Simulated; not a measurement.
# CoBr2, PBE: a self-consistent calculation at fixed positions

Program: an electronic-structure code (development build), plane waves with its own PAW datasets. The cell is strained, with displaced atoms. It was generated, and needn't be a real material.

## Input

Lengths are in Å, energies in eV and positions fractional. Keys for the starting density, mixing and convergence are left out.

```yaml
crystal:
  lattice:
    - [1.895794, 3.270399, -0.006388]
    - [-1.886046, 3.26477, -0.005332]
    - [-0.001749, -0.011197, 6.248952]
  atoms:
    - { symbol: Co, position: [0.974689, 0.028408, 0.01452] }
    - { symbol: Br, position: [0.308984, 0.284136, 0.253715] }
    - { symbol: Br, position: [0.729579, 0.649628, 0.75451] }
kpoints:
  mp_grid: { grid: [6, 6, 3], shift: [0.5, 0.5, 0.5] }
magnetization:
  spin_polarized: false
scf:
  occupations: { method: fermi_dirac }
  lower_state_search: "off"
hamiltonian:
  pseudopotentials: { kind: paw }
  xc: pbe
basis:
  ecutwfc: 420
```

## Result

- Free energy: -10692.4315 eV per cell, -3564.1438 eV per atom (its zero depends on the PAW datasets)
- Energy extrapolated to zero smearing: -10692.3346 eV per cell
- Valence electrons: 31
- k-points at the start of the run: 54
- Spin: not polarised

Electrons near each atom are the smooth valence density's integral over a sphere (radii in Å: Co 1.39, Br 1.40). The spheres may overlap, only waves up to 11 Å⁻¹ are summed, and the values aren't ionic charges.

| Atom | Electrons |
|---|---|
| Co 1 | 16.14 |
| Br 2 | 6.02 |
| Br 3 | 6.00 |

Long-wave Fourier components of the smooth valence density, as the integral over the cell of the density times exp(-iG·r), in electrons:

| h k l | d, Å | Re | Im |
|---|---|---|---|
| 0 0 1 | 6.249 | 15.6 | -1.40 |
| 1 0 0 | 3.277 | 11.3 | 2.26 |
| 0 1 0 | 3.269 | 10.2 | -2.87 |
| 1 1 0 | 3.268 | 7.93 | -0.71 |
| 0 0 2 | 3.124 | 6.51 | -2.03 |
| 1 0 -1 | 2.905 | 17.0 | 2.60 |
| 1 1 -1 | 2.900 | 8.99 | 0.50 |
| 1 0 1 | 2.900 | 7.22 | 1.61 |
| 0 1 -1 | 2.898 | 16.9 | 0.02 |
| 0 1 1 | 2.895 | 7.11 | -4.21 |
| 1 1 1 | 2.891 | 15.4 | -1.18 |
| 1 0 -2 | 2.264 | 10.7 | 3.53 |
| 1 1 -2 | 2.262 | 12.5 | 2.01 |
| 0 1 -2 | 2.260 | 11.6 | 0.30 |

This state isn't known to be the ground state. Spin polarisation was switched off, and a magnetic state may lie much lower.
